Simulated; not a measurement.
# Ir2As2, PBE +U: a self-consistent calculation at fixed positions

Program: an electronic-structure code (development build), plane waves with its own PAW datasets. The cell is a known structure type with other elements put in, at an estimated volume. It was generated, and needn't be a real material.

## Input

Lengths are in Å, energies in eV and positions fractional. Keys for the starting density, mixing and convergence are left out.

```yaml
crystal:
  lattice:
    - [5.22119232, 2.61059616, 2.61059616]
    - [2.61059616, 5.22119232, 2.61059616]
    - [2.61059616, 2.61059616, 5.22119232]
  atoms:
    - { symbol: Ir, position: [0.0, 0.0, 0.0], spin: 4.0 }
    - { symbol: Ir, position: [0.5, 0.5, 0.5], spin: 4.0 }
    - { symbol: As, position: [0.25, 0.25, 0.25] }
    - { symbol: As, position: [0.75, 0.75, 0.75] }
kpoints:
  mp_grid: { grid: [6, 6, 6], shift: [0.5, 0.5, 0.5] }
magnetization:
  spin_polarized: true
scf:
  occupations: { method: gaussian, width: 0.0162 }
hamiltonian:
  pseudopotentials: { kind: paw }
  xc: pbe
  hubbard:
    projectors: all-electron-ortho-atomic
    sites: [{ species: Ir, l: d, u_eff: 1.59 }]
basis:
  ecutwfc: 420
```

## Result

- Free energy: -33579.4954 eV per cell, -8394.8739 eV per atom (its zero depends on the PAW datasets)
- Energy extrapolated to zero smearing: -33579.4952 eV per cell
- Valence electrons: 64
- k-points at the start of the run: 28
- Spin: collinear, with every site's spin moment under 0.01 μB

Electrons near each atom are the smooth valence density's integral over a sphere (radii in Å: Ir 1.40, As 1.40). The spheres may overlap, only waves up to 11 Å⁻¹ are summed, and the values aren't ionic charges.

| Atom | Electrons |
|---|---|
| Ir 1 | 15.95 |
| Ir 2 | 15.95 |
| As 3 | 14.17 |
| As 4 | 14.17 |

Long-wave Fourier components of the smooth valence density, as its integral over the cell times exp(-iG·r), in electrons:

| h k l | d, Å | Re | Im |
|---|---|---|---|
| 0 1 1 | 3.014 | 0.06 | 0.00 |
| 1 0 1 | 3.014 | 0.06 | 0.00 |
| 1 1 0 | 3.014 | 0.06 | 0.00 |
| 2 2 2 | 3.014 | 0.06 | 0.00 |
| 1 1 2 | 2.611 | 35.1 | 0.00 |
| 1 2 1 | 2.611 | 35.1 | 0.00 |
| 2 1 1 | 2.611 | 35.1 | 0.00 |
| 0 1 -1 | 1.846 | 22.9 | 0.00 |
| 1 -1 0 | 1.846 | 22.9 | 0.00 |
| 1 0 -1 | 1.846 | 22.9 | 0.00 |
| 2 3 3 | 1.846 | 22.9 | 0.00 |
| 3 2 3 | 1.846 | 22.9 | 0.00 |
| 3 3 2 | 1.846 | 22.9 | 0.00 |
| 2 1 3 | 1.574 | -4.25 | 0.00 |

This state isn't known to be the ground state.
